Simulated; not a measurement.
# FLa, a composed functional: a self-consistent calculation at fixed positions

Program: an electronic-structure code (development build), plane waves with its own PAW datasets. The cell is a known structure type with other elements put in, at an estimated volume. It was generated, and needn't be a real material.

## Input

Lengths are in Å, energies in eV and positions fractional. Keys for the starting density, mixing and convergence are left out.

```yaml
crystal:
  lattice:
    - [3.540812, 0.0, 0.0]
    - [0.0, 3.540812, 0.0]
    - [0.0, 0.0, 3.540812]
  atoms:
    - { symbol: F, position: [0.0, 0.0, 0.0] }
    - { symbol: La, position: [0.5, 0.5, 0.5] }
kpoints:
  mp_grid: { grid: [5, 5, 5], shift: [0.5, 0.5, 0.5] }
magnetization:
  spin_polarized: false
scf:
  occupations: { method: fermi_dirac }
  lower_state_search: "off"
hamiltonian:
  pseudopotentials: { kind: paw }
  xc: { exchange: r2scan, correlation: pbe }
basis:
  ecutwfc: 500
```

## Result

- Free energy: -7074.7382 eV per cell, -3537.3691 eV per atom (its zero depends on the PAW datasets)
- Energy extrapolated to zero smearing: -7074.7017 eV per cell
- Valence electrons: 18
- k-points at the start of the run: 10
- Spin: not polarised

Electrons near each atom are the smooth valence density's integral over a sphere (radii in Å: F 0.96, La 1.40). The spheres may overlap, only waves up to 11 Å⁻¹ are summed, and the values aren't ionic charges.

| Atom | Electrons |
|---|---|
| F 1 | 6.67 |
| La 2 | 8.32 |

Long-wave Fourier components of the smooth valence density, as its integral over the cell times exp(-iG·r), in electrons:

| h k l | d, Å | Re | Im |
|---|---|---|---|
| 0 0 1 | 3.541 | 0.73 | 0.00 |
| 0 1 0 | 3.541 | 0.73 | 0.00 |
| 1 0 0 | 3.541 | 0.73 | 0.00 |
| 0 1 1 | 2.504 | 7.64 | 0.00 |
| 0 1 -1 | 2.504 | 7.64 | 0.00 |
| 1 0 1 | 2.504 | 7.64 | 0.00 |
| 1 0 -1 | 2.504 | 7.64 | 0.00 |
| 1 1 0 | 2.504 | 7.64 | 0.00 |
| 1 -1 0 | 2.504 | 7.64 | 0.00 |
| 1 1 1 | 2.044 | 2.81 | 0.00 |
| 1 1 -1 | 2.044 | 2.81 | 0.00 |
| 1 -1 1 | 2.044 | 2.81 | 0.00 |
| 1 -1 -1 | 2.044 | 2.81 | 0.00 |
| 0 0 2 | 1.770 | 4.39 | 0.00 |

This state isn't known to be the ground state.
